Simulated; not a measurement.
# Hg2O2, HSE06 with spin-orbit coupling: a self-consistent calculation at fixed positions

Program: an electronic-structure code (development build), plane waves with its own PAW datasets. The cell is a known structure type with other elements put in, then strained and with its atoms displaced. It was generated, and needn't be a real material.

## Input

Lengths are in Å, energies in eV and positions fractional. Keys for the starting density, mixing and convergence are left out.

```yaml
crystal:
  lattice:
    - [3.722213, 0.022252, -0.143606]
    - [-1.841836, 3.134604, -0.012768]
    - [-0.229703, -0.1562, 5.83556]
  atoms:
    - { symbol: Hg, position: [0.323473, 0.657178, 0.999707] }
    - { symbol: Hg, position: [0.668383, 0.345865, 0.501928] }
    - { symbol: O, position: [0.312728, 0.646645, 0.380127] }
    - { symbol: O, position: [0.675654, 0.341809, 0.891051] }
kpoints:
  mp_grid: { grid: [3, 4, 2], shift: [0, 0, 0] }
magnetization:
  noncollinear: true
  spin_orbit: true
scf:
  occupations: { method: fermi_dirac, width: 0.0197 }
hamiltonian:
  pseudopotentials: { kind: paw_fr }
  xc: hse06
basis:
  ecutwfc: 420
```

## Result

The hybrid ran on the mesh above. Its free energy and density were then corrected to a 6×6×3 mesh, by adding the change that a PBE run showed between the two meshes.

- Free energy: -28793.6753 eV per cell, -7198.4188 eV per atom (its zero depends on the PAW datasets)
- Valence electrons: 52
- k-points at the start of the run: 14
- Spin: spinor wavefunctions, with every site's spin moment under 0.01 μB

Electrons near each atom are the smooth valence density's integral over a sphere (radii in Å: Hg 1.40, O 0.95). The spheres may overlap, only waves up to 11 Å⁻¹ are summed, and the values aren't ionic charges.

| Atom | Electrons |
|---|---|
| Hg 1 | 18.60 |
| Hg 2 | 18.54 |
| O 3 | 5.58 |
| O 4 | 5.59 |

Long-wave Fourier components of the smooth valence density, as its integral over the cell times exp(-iG·r), in electrons:

| h k l | d, Å | Re | Im |
|---|---|---|---|
| 0 0 1 | 5.816 | 0.25 | -0.05 |
| 1 0 0 | 3.210 | -16.3 | -0.46 |
| 1 -1 0 | 3.185 | -17.0 | -0.44 |
| 0 1 0 | 3.142 | -19.8 | -0.05 |
| 1 0 -1 | 2.929 | 5.62 | -15.4 |
| 0 0 2 | 2.908 | 25.5 | 8.43 |
| 1 -1 -1 | 2.841 | -5.84 | 15.4 |
| 0 1 -1 | 2.828 | -4.43 | 14.2 |
| 1 -1 1 | 2.748 | 4.08 | 15.0 |
| 0 1 1 | 2.705 | 4.80 | 14.0 |
| 1 0 1 | 2.705 | -4.84 | -14.7 |
| 1 0 -2 | 2.264 | -9.57 | 2.96 |
| 0 1 -2 | 2.193 | -10.4 | 3.40 |
| 1 -1 -2 | 2.191 | -8.61 | 2.55 |

This state isn't known to be the ground state.
